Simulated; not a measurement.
# Li4In2Zr, HSE06: a self-consistent calculation at fixed positions

Program: an electronic-structure code (development build), plane waves with its own PAW datasets. The cell is a known structure type with other elements put in, at an estimated volume. It was generated, and needn't be a real material.

## Input

Lengths are in Å, energies in eV and positions fractional. Keys for the starting density, mixing and convergence are left out.

```yaml
crystal:
  lattice:
    - [5.076709, 0.0, 0.0]
    - [-2.538355, 4.39656, 0.0]
    - [-2.538355, 1.46552, 6.517132]
  atoms:
    - { symbol: Li, position: [0.787, 0.213, 0.361] }
    - { symbol: Li, position: [0.213, 0.787, 0.639] }
    - { symbol: Li, position: [0.927, 0.073, 0.781] }
    - { symbol: Li, position: [0.073, 0.927, 0.219] }
    - { symbol: In, position: [0.635, 0.365, 0.905] }
    - { symbol: In, position: [0.365, 0.635, 0.095] }
    - { symbol: Zr, position: [0.5, 0.5, 0.5] }
kpoints:
  mp_grid: { grid: [3, 3, 2], shift: [0, 0, 0] }
magnetization:
  spin_polarized: false
scf:
  occupations: { method: fermi_dirac }
hamiltonian:
  pseudopotentials: { kind: paw }
  xc: hse06
basis:
  ecutwfc: 420
```

## Result

The hybrid ran on the mesh above. Its free energy and density were then corrected to a 4×4×3 mesh, by adding the change that a PBE run showed between the two meshes.

- Free energy: -16207.5214 eV per cell, -2315.3602 eV per atom (its zero depends on the PAW datasets)
- Valence electrons: 50
- k-points at the start of the run: 8
- Spin: not polarised

Electrons near each atom are the smooth valence density's integral over a sphere (radii in Å: Li 1.40, In 1.40, Zr 1.40). The spheres may overlap, only waves up to 11 Å⁻¹ are summed, and the values aren't ionic charges.

| Atom | Electrons |
|---|---|
| Li 1 | 2.66 |
| Li 2 | 2.66 |
| Li 3 | 2.57 |
| Li 4 | 2.57 |
| In 5 | 11.53 |
| In 6 | 11.53 |
| Zr 7 | 9.96 |

Long-wave Fourier components of the smooth valence density, as its integral over the cell times exp(-iG·r), in electrons:

| h k l | d, Å | Re | Im |
|---|---|---|---|
| 0 0 1 | 6.517 | 6.28 | 0.00 |
| 1 0 0 | 4.289 | -16.0 | 0.00 |
| 0 1 0 | 4.289 | -16.0 | 0.00 |
| 1 -1 -1 | 4.289 | -15.9 | 0.00 |
| 1 0 -1 | 4.010 | 4.11 | 0.00 |
| 0 1 1 | 4.010 | 4.11 | 0.00 |
| 1 -1 0 | 4.010 | 4.11 | 0.00 |
| 1 0 1 | 3.269 | -8.21 | 0.00 |
| 0 1 -1 | 3.269 | -8.21 | 0.00 |
| 1 -1 -2 | 3.269 | -8.21 | 0.00 |
| 0 0 2 | 3.259 | 7.80 | 0.00 |
| 0 1 2 | 2.922 | 2.07 | 0.00 |
| 1 0 -2 | 2.922 | 2.07 | 0.00 |
| 1 -1 1 | 2.922 | 2.07 | 0.00 |

This state isn't known to be the ground state.
